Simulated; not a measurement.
# Rb2Br6Mo, a composed functional: a self-consistent calculation at fixed positions

Program: an electronic-structure code (development build), plane waves with its own PAW datasets. The cell is a known structure type with other elements put in, then strained and with its atoms displaced. It was generated, and needn't be a real material.

## Input

Lengths are in Å, energies in eV and positions fractional. Keys for the starting density, mixing and convergence are left out.

```yaml
crystal:
  lattice:
    - [-0.106481, 5.398065, 5.501334]
    - [5.087958, 0.141704, 5.253149]
    - [5.139012, 5.200934, 0.090651]
  atoms:
    - { symbol: Rb, position: [0.246625, 0.249565, 0.253606] }
    - { symbol: Rb, position: [0.739621, 0.770961, 0.743755] }
    - { symbol: Br, position: [0.758424, 0.217793, 0.251199] }
    - { symbol: Br, position: [0.223058, 0.771896, 0.241251] }
    - { symbol: Br, position: [0.238994, 0.770785, 0.742263] }
    - { symbol: Br, position: [0.780434, 0.217067, 0.755225] }
    - { symbol: Br, position: [0.24048, 0.255094, 0.747059] }
    - { symbol: Br, position: [0.752234, 0.785176, 0.233737] }
    - { symbol: Mo, position: [0.013477, 0.997959, 0.999209] }
kpoints:
  mp_grid: { grid: [3, 3, 3], shift: [0.5, 0.0, 0.0] }
magnetization:
  spin_polarized: false
scf:
  occupations: { method: fermi_dirac }
  lower_state_search: "off"
hamiltonian:
  pseudopotentials: { kind: paw }
  xc: { exchange: { slater: 0.79, rpbe: 0.21 }, correlation: pbe }
basis:
  ecutwfc: 420
```

## Result

- Free energy: -27254.0052 eV per cell, -3028.2228 eV per atom (its zero depends on the PAW datasets)
- Energy extrapolated to zero smearing: -27253.8616 eV per cell
- Valence electrons: 74
- k-points at the start of the run: 14
- Spin: not polarised

Electrons near each atom are the smooth valence density's integral over a sphere (radii in Å: Rb 1.40, Br 1.40, Mo 1.40). The spheres may overlap, only waves up to 11 Å⁻¹ are summed, and the values aren't ionic charges.

| Atom | Electrons |
|---|---|
| Rb 1 | 7.42 |
| Rb 2 | 7.42 |
| Br 3 | 6.11 |
| Br 4 | 6.14 |
| Br 5 | 6.07 |
| Br 6 | 6.09 |
| Br 7 | 6.04 |
| Br 8 | 6.07 |
| Mo 9 | 12.67 |

Long-wave Fourier components of the smooth valence density, as its integral over the cell times exp(-iG·r), in electrons:

| h k l | d, Å | Re | Im |
|---|---|---|---|
| 1 0 0 | 6.261 | 14.7 | -0.95 |
| 1 1 1 | 6.094 | 14.0 | -0.67 |
| 0 0 1 | 5.960 | 11.9 | 0.13 |
| 0 1 0 | 5.884 | 17.4 | 0.05 |
| 1 1 0 | 5.322 | 8.45 | 1.27 |
| 1 0 1 | 5.221 | 8.59 | -0.41 |
| 0 1 1 | 5.165 | 8.31 | 0.15 |
| 2 1 1 | 3.852 | 12.1 | -0.55 |
| 1 0 -1 | 3.762 | 11.6 | -0.24 |
| 1 -1 0 | 3.689 | 12.1 | 1.90 |
| 1 1 2 | 3.655 | 11.6 | -1.50 |
| 1 2 1 | 3.653 | 11.9 | -0.23 |
| 0 1 -1 | 3.613 | 11.7 | 0.68 |
| 2 1 0 | 3.283 | 7.79 | -1.21 |

This state isn't known to be the ground state.
